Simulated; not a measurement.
# V2, r2SCAN +U with spin-orbit coupling: a self-consistent calculation at fixed positions

Program: an electronic-structure code (development build), plane waves with its own PAW datasets. The cell is a crystal's, with a point defect. It was generated, and needn't be a real material.

## Input

Lengths are in Å, energies in eV and positions fractional. Keys for the starting density, mixing and convergence are left out.

```yaml
crystal:
  lattice:
    - [2.351174, 1.517153, 0.032796]
    - [2.322803, -1.474975, 0.066184]
    - [0.349454, 0.053451, -4.372075]
  atoms:
    - { symbol: V, position: [0.004674, 0.998739, 0.002617] }
    - { symbol: V, position: [0.481268, 0.497678, 0.508984] }
kpoints:
  mp_grid: { grid: [7, 7, 4], shift: [0.0, 0.0, 0.5] }
magnetization:
  noncollinear: true
  spin_orbit: true
scf:
  occupations: { method: fermi_dirac }
hamiltonian:
  pseudopotentials: { kind: paw_fr }
  xc: r2scan
  hubbard:
    projectors: all-electron-ortho-atomic
    sites: [{ species: V, l: d, u: 1.8, j: 0.56 }]
basis:
  ecutwfc: 500
```

## Result

- Free energy: -5829.1555 eV per cell, -2914.5778 eV per atom (its zero depends on the PAW datasets)
- Energy extrapolated to zero smearing: -5829.0954 eV per cell
- Valence electrons: 26
- k-points at the start of the run: 98
- Spin: spinor wavefunctions, with every site's spin moment under 0.01 μB

Electrons near each atom are the smooth valence density's integral over a sphere (radii in Å: V 1.40). The spheres may overlap, only waves up to 11 Å⁻¹ are summed, and the values aren't ionic charges.

| Atom | Electrons |
|---|---|
| V 1 | 12.18 |
| V 2 | 12.18 |

Eigenvalues of the Hubbard occupation matrices (spin and orbital together):

- V 1 3d: 0.31 0.31 0.35 0.35 0.37 0.37 0.46 0.46 0.48 0.48
- V 2 3d: 0.31 0.31 0.35 0.35 0.37 0.37 0.46 0.46 0.48 0.48

Long-wave Fourier components of the smooth valence density, as its integral over the cell times exp(-iG·r), in electrons:

| h k l | d, Å | Re | Im |
|---|---|---|---|
| 0 0 1 | 4.378 | 0.02 | 0.42 |
| 1 0 0 | 2.538 | 0.05 | -1.06 |
| 0 1 0 | 2.499 | 0.00 | -0.05 |
| 1 1 0 | 2.333 | 13.3 | 0.74 |
| 1 0 1 | 2.246 | 12.8 | 0.10 |
| 0 0 2 | 2.189 | 12.4 | -0.90 |
| 0 1 1 | 2.182 | 12.4 | -0.31 |
| 0 1 -1 | 2.159 | 12.3 | 0.58 |
| 1 0 -1 | 2.148 | 12.1 | 0.98 |
| 1 1 1 | 2.111 | 0.01 | -0.67 |
| 1 1 -1 | 2.011 | 0.10 | -1.09 |
| 1 0 2 | 1.701 | -0.01 | -0.31 |
| 0 1 2 | 1.656 | 0.02 | 0.31 |
| 1 1 2 | 1.645 | 8.67 | -0.15 |

A later search on this cell and these settings reached a lower state, so the state above isn't the ground state.
